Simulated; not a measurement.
# CdO, r2SCAN: a self-consistent calculation at fixed positions

Program: an electronic-structure code (development build), plane waves with its own PAW datasets. The cell matches entry 1011051 of the Crystallography Open Database, at 0.975 times its volume per atom.

## Input

Lengths are in Å, energies in eV and positions fractional. Keys for the starting density, mixing and convergence are left out.

```yaml
crystal:
  lattice:
    - [0.0, 2.345428, 2.345428]
    - [2.345428, 0.0, 2.345428]
    - [2.345428, 2.345428, 0.0]
  atoms:
    - { symbol: Cd, position: [0.0, 0.0, 0.0] }
    - { symbol: O, position: [0.5, 0.5, 0.5] }
kpoints:
  mp_grid: { grid: [7, 7, 7], shift: [0.0, 0.0, 0.0] }
magnetization:
  spin_polarized: false
scf:
  occupations: { method: fermi_dirac }
  lower_state_search: "off"
hamiltonian:
  pseudopotentials: { kind: paw }
  xc: r2scan
basis:
  ecutwfc: 500
```

## Result

- Free energy: -8836.6767 eV per cell, -4418.3384 eV per atom (its zero depends on the PAW datasets)
- Energy extrapolated to zero smearing: -8836.6753 eV per cell
- Valence electrons: 26
- k-points at the start of the run: 20
- Spin: not polarised

Electrons near each atom are the smooth valence density's integral over a sphere (radii in Å: Cd 1.40, O 0.95). The spheres may overlap, only waves up to 11 Å⁻¹ are summed, and the values aren't ionic charges.

| Atom | Electrons |
|---|---|
| Cd 1 | 18.71 |
| O 2 | 5.63 |

Long-wave Fourier components of the smooth valence density, as its integral over the cell times exp(-iG·r), in electrons:

| h k l | d, Å | Re | Im |
|---|---|---|---|
| 0 0 1 | 2.708 | 8.34 | 0.00 |
| 0 1 0 | 2.708 | 8.34 | 0.00 |
| 1 0 0 | 2.708 | 8.34 | 0.00 |
| 1 1 1 | 2.708 | 8.34 | 0.00 |
| 0 1 1 | 2.345 | 14.8 | 0.00 |
| 1 0 1 | 2.345 | 14.8 | 0.00 |
| 1 1 0 | 2.345 | 14.8 | 0.00 |
| 0 1 -1 | 1.659 | 9.30 | 0.00 |
| 1 0 -1 | 1.659 | 9.30 | 0.00 |
| 1 1 2 | 1.659 | 9.30 | 0.00 |
| 1 2 1 | 1.659 | 9.30 | 0.00 |
| 1 -1 0 | 1.659 | 9.30 | 0.00 |
| 2 1 1 | 1.659 | 9.30 | 0.00 |
| 0 1 2 | 1.414 | 3.72 | 0.00 |

This state isn't known to be the ground state.
